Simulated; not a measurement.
# Hg2Pd2, PBE: a self-consistent calculation at fixed positions

Program: an electronic-structure code (development build), plane waves with its own PAW datasets. The cell matches entry 1537801 of the Crystallography Open Database, at 0.991 times its volume per atom.

## Input

Lengths are in Å, energies in eV and positions fractional. Keys for the starting density, mixing and convergence are left out.

```yaml
crystal:
  lattice:
    - [4.272631, 0.0, 0.0]
    - [0.0, 4.272631, 0.0]
    - [0.0, 0.0, 3.681343]
  atoms:
    - { symbol: Hg, position: [0.0, 0.0, 0.0] }
    - { symbol: Pd, position: [0.0, 0.5, 0.5] }
    - { symbol: Pd, position: [0.5, 0.0, 0.5] }
    - { symbol: Hg, position: [0.5, 0.5, 0.0] }
kpoints:
  mp_grid: { grid: [4, 4, 5], shift: [0.5, 0.5, 0.5] }
magnetization:
  spin_polarized: false
scf:
  occupations: { method: fermi_dirac }
  lower_state_search: "off"
hamiltonian:
  pseudopotentials: { kind: paw }
  xc: pbe
basis:
  ecutwfc: 420
```

## Result

- Free energy: -41573.1911 eV per cell, -10393.2978 eV per atom (its zero depends on the PAW datasets)
- Energy extrapolated to zero smearing: -41573.1737 eV per cell
- Valence electrons: 76
- k-points at the start of the run: 9
- Spin: not polarised

Electrons near each atom are the smooth valence density's integral over a sphere (radii in Å: Hg 1.40, Pd 1.40). The spheres may overlap, only waves up to 11 Å⁻¹ are summed, and the values aren't ionic charges.

| Atom | Electrons |
|---|---|
| Hg 1 | 18.75 |
| Pd 2 | 17.30 |
| Pd 3 | 17.30 |
| Hg 4 | 18.75 |

Long-wave Fourier components of the smooth valence density, as its integral over the cell times exp(-iG·r), in electrons:

| h k l | d, Å | Re | Im |
|---|---|---|---|
| 0 0 1 | 3.681 | 2.07 | 0.00 |
| 1 1 0 | 3.021 | 1.66 | 0.00 |
| 1 -1 0 | 3.021 | 1.66 | 0.00 |
| 1 1 1 | 2.335 | 37.5 | 0.00 |
| 1 1 -1 | 2.335 | 37.5 | 0.00 |
| 1 -1 1 | 2.335 | 37.5 | 0.00 |
| 1 -1 -1 | 2.335 | 37.5 | 0.00 |
| 0 2 0 | 2.136 | 33.4 | 0.00 |
| 2 0 0 | 2.136 | 33.4 | 0.00 |
| 0 2 1 | 1.848 | 0.49 | 0.00 |
| 0 2 -1 | 1.848 | 0.49 | 0.00 |
| 2 0 1 | 1.848 | 0.49 | 0.00 |
| 2 0 -1 | 1.848 | 0.49 | 0.00 |
| 0 0 2 | 1.841 | 26.4 | 0.00 |

This state isn't known to be the ground state.
